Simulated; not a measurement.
# Th2Ge2, r2SCAN: a self-consistent calculation at fixed positions

Program: an electronic-structure code (development build), plane waves with its own PAW datasets. The cell is strained, with displaced atoms. It was generated, and needn't be a real material.

## Input

Lengths are in Å, energies in eV and positions fractional. Keys for the starting density, mixing and convergence are left out.

```yaml
crystal:
  lattice:
    - [-3.074426, -0.02954, 3.091156]
    - [3.075148, -0.003485, 3.091878]
    - [0.026056, 6.144081, -0.033025]
  atoms:
    - { symbol: Th, position: [0.007994, 0.015749, 0.47947] }
    - { symbol: Th, position: [0.487167, 0.485653, 0.013169] }
    - { symbol: Ge, position: [0.978485, 0.049103, 0.989343] }
    - { symbol: Ge, position: [0.483509, 0.527854, 0.485757] }
kpoints:
  mp_grid: { grid: [4, 4, 3], shift: [0.0, 0.0, 0.0] }
magnetization:
  spin_polarized: false
scf:
  occupations: { method: fermi_dirac }
  lower_state_search: "off"
hamiltonian:
  pseudopotentials: { kind: paw }
  xc: r2scan
basis:
  ecutwfc: 500
```

## Result

- Free energy: -35098.2619 eV per cell, -8774.5655 eV per atom (its zero depends on the PAW datasets)
- Energy extrapolated to zero smearing: -35098.2397 eV per cell
- Valence electrons: 52
- k-points at the start of the run: 26
- Spin: not polarised

Electrons near each atom are the smooth valence density's integral over a sphere (radii in Å: Th 1.40, Ge 1.40). The spheres may overlap, only waves up to 11 Å⁻¹ are summed, and the values aren't ionic charges.

| Atom | Electrons |
|---|---|
| Th 1 | 8.42 |
| Th 2 | 8.43 |
| Ge 3 | 13.19 |
| Ge 4 | 13.18 |

Long-wave Fourier components of the smooth valence density, as its integral over the cell times exp(-iG·r), in electrons:

| h k l | d, Å | Re | Im |
|---|---|---|---|
| 0 0 1 | 6.144 | 0.08 | -2.18 |
| 0 1 0 | 4.361 | -0.38 | -2.80 |
| 1 0 0 | 4.359 | -0.04 | -0.52 |
| 1 0 -1 | 3.578 | 11.4 | 0.98 |
| 0 1 -1 | 3.559 | 10.4 | -6.51 |
| 0 1 1 | 3.553 | 10.9 | -3.70 |
| 1 0 1 | 3.533 | 10.9 | 3.84 |
| 1 1 0 | 3.091 | 27.5 | -2.36 |
| 1 -1 0 | 3.075 | 26.2 | 7.19 |
| 0 0 2 | 3.072 | 27.1 | 3.45 |
| 1 1 -1 | 2.773 | -0.12 | 0.93 |
| 1 -1 -1 | 2.759 | -0.49 | 2.17 |
| 1 1 1 | 2.750 | -0.06 | -0.87 |
| 1 -1 1 | 2.740 | -0.52 | 0.34 |

This state isn't known to be the ground state.
